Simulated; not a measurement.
# Ta2F6Mn, a composed functional: a self-consistent calculation at fixed positions

Program: an electronic-structure code (development build), plane waves with its own PAW datasets. The cell is a crystal's, with a point defect. It was generated, and needn't be a real material.

## Input

Lengths are in Å, energies in eV and positions fractional. Keys for the starting density, mixing and convergence are left out.

```yaml
crystal:
  lattice:
    - [4.144225, -0.060379, -4.101039]
    - [-0.009765, 4.030157, 0.050614]
    - [3.943366, 0.040849, 3.90018]
  atoms:
    - { symbol: Ta, position: [0.00258, 0.005964, 0.000655] }
    - { symbol: Ta, position: [0.500294, 0.990313, 0.502657] }
    - { symbol: F, position: [0.248135, 0.99282, 0.25571] }
    - { symbol: F, position: [0.74179, 0.994954, 0.742498] }
    - { symbol: F, position: [0.994226, 0.498938, 0.005104] }
    - { symbol: F, position: [0.500474, 0.49701, 0.491264] }
    - { symbol: F, position: [0.246743, 0.005892, 0.748484] }
    - { symbol: F, position: [0.75454, 0.999906, 0.248533] }
    - { symbol: Mn, position: [0.519616, 0.458162, 0.986244] }
kpoints:
  mp_grid: { grid: [3, 5, 3], shift: [0.5, 0.0, 0.0] }
magnetization:
  spin_polarized: false
scf:
  occupations: { method: fermi_dirac }
  lower_state_search: "off"
hamiltonian:
  pseudopotentials: { kind: paw }
  xc: { exchange: slater, correlation: lyp }
basis:
  ecutwfc: 420
```

## Result

- Free energy: -27694.4695 eV per cell, -3077.1633 eV per atom (its zero depends on the PAW datasets)
- Energy extrapolated to zero smearing: -27694.2041 eV per cell
- Valence electrons: 83
- k-points at the start of the run: 23
- Spin: not polarised

Electrons near each atom are the smooth valence density's integral over a sphere (radii in Å: Ta 1.40, F 0.96, Mn 1.40). The spheres may overlap, only waves up to 11 Å⁻¹ are summed, and the values aren't ionic charges.

| Atom | Electrons |
|---|---|
| Ta 1 | 11.69 |
| Ta 2 | 11.77 |
| F 3 | 6.73 |
| F 4 | 6.74 |
| F 5 | 6.74 |
| F 6 | 6.74 |
| F 7 | 6.75 |
| F 8 | 6.75 |
| Mn 9 | 13.95 |

Long-wave Fourier components of the smooth valence density, as its integral over the cell times exp(-iG·r), in electrons:

| h k l | d, Å | Re | Im |
|---|---|---|---|
| 1 0 0 | 5.829 | -13.3 | 1.73 |
| 0 0 1 | 5.545 | 12.8 | 0.71 |
| 1 0 1 | 4.040 | 17.0 | 0.04 |
| 0 1 0 | 4.029 | 17.4 | -2.84 |
| 1 0 -1 | 3.996 | 17.1 | 3.07 |
| 1 -1 0 | 3.348 | 10.4 | -3.82 |
| 0 1 1 | 3.283 | -10.5 | -3.85 |
| 1 1 0 | 3.282 | 10.8 | 0.57 |
| 0 1 -1 | 3.237 | -11.4 | -3.11 |
| 2 0 0 | 2.914 | 12.0 | -2.94 |
| 1 -1 -1 | 2.873 | 10.9 | -4.83 |
| 1 -1 1 | 2.858 | 11.5 | -3.26 |
| 1 1 1 | 2.847 | 11.7 | 0.82 |
| 1 1 -1 | 2.802 | 11.6 | 1.49 |

This state isn't known to be the ground state.
